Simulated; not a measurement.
# Cd4F8, PBE: a self-consistent calculation at fixed positions

Program: an electronic-structure code (development build), plane waves with its own PAW datasets. The cell is disordered. It was generated, and needn't be a real material.

## Input

Lengths are in Å, energies in eV and positions fractional. Keys for the starting density, mixing and convergence are left out.

```yaml
crystal:
  lattice:
    - [6.257923, 0.44467, 0.087394]
    - [-0.013878, 4.726017, -0.005761]
    - [0.699737, -0.605576, 5.300967]
  atoms:
    - { symbol: Cd, position: [0.059584, 0.856103, 0.543142] }
    - { symbol: Cd, position: [0.802853, 0.325998, 0.320581] }
    - { symbol: Cd, position: [0.56654, 0.882379, 0.596686] }
    - { symbol: Cd, position: [0.418031, 0.665808, 0.098846] }
    - { symbol: F, position: [0.42402, 0.233163, 0.349708] }
    - { symbol: F, position: [0.447031, 0.152334, 0.00722] }
    - { symbol: F, position: [0.037553, 0.610924, 0.067811] }
    - { symbol: F, position: [0.117721, 0.956058, 0.983324] }
    - { symbol: F, position: [0.94563, 0.463568, 0.77629] }
    - { symbol: F, position: [0.772872, 0.831745, 0.147006] }
    - { symbol: F, position: [0.189235, 0.283906, 0.192868] }
    - { symbol: F, position: [0.671126, 0.357606, 0.777996] }
kpoints:
  mp_grid: { grid: [3, 4, 4], shift: [0.0, 0.5, 0.5] }
magnetization:
  spin_polarized: false
scf:
  occupations: { method: fermi_dirac }
  lower_state_search: "off"
hamiltonian:
  pseudopotentials: { kind: paw }
  xc: pbe
basis:
  ecutwfc: 420
```

## Result

- Free energy: -39467.6019 eV per cell, -3288.9668 eV per atom (its zero depends on the PAW datasets)
- Energy extrapolated to zero smearing: -39467.4728 eV per cell
- Valence electrons: 136
- k-points at the start of the run: 24
- Spin: not polarised

Electrons near each atom are the smooth valence density's integral over a sphere (radii in Å: Cd 1.40, F 0.96). The spheres may overlap, only waves up to 11 Å⁻¹ are summed, and the values aren't ionic charges.

| Atom | Electrons |
|---|---|
| Cd 1 | 18.47 |
| Cd 2 | 18.46 |
| Cd 3 | 18.56 |
| Cd 4 | 18.48 |
| F 5 | 6.66 |
| F 6 | 6.67 |
| F 7 | 6.60 |
| F 8 | 6.61 |
| F 9 | 6.59 |
| F 10 | 6.64 |
| F 11 | 6.62 |
| F 12 | 6.62 |

Long-wave Fourier components of the smooth valence density, as its integral over the cell times exp(-iG·r), in electrons:

| h k l | d, Å | Re | Im |
|---|---|---|---|
| 1 0 0 | 6.194 | -3.72 | 6.04 |
| 0 0 1 | 5.290 | -0.68 | -17.1 |
| 0 1 0 | 4.678 | 3.76 | 11.0 |
| 1 0 1 | 4.345 | -10.2 | -13.7 |
| 1 1 0 | 3.895 | 6.23 | -6.91 |
| 1 0 -1 | 3.763 | -2.77 | -16.4 |
| 0 1 -1 | 3.744 | -4.57 | -10.5 |
| 1 -1 0 | 3.590 | -15.6 | -7.28 |
| 0 1 1 | 3.306 | -27.4 | 10.4 |
| 1 -1 1 | 3.254 | 14.0 | 1.63 |
| 1 1 -1 | 3.156 | 0.37 | 4.55 |
| 1 1 1 | 3.117 | -0.85 | -7.20 |
| 2 0 0 | 3.097 | 20.4 | -2.94 |
| 2 0 1 | 2.859 | 19.9 | 31.8 |

This state isn't known to be the ground state.
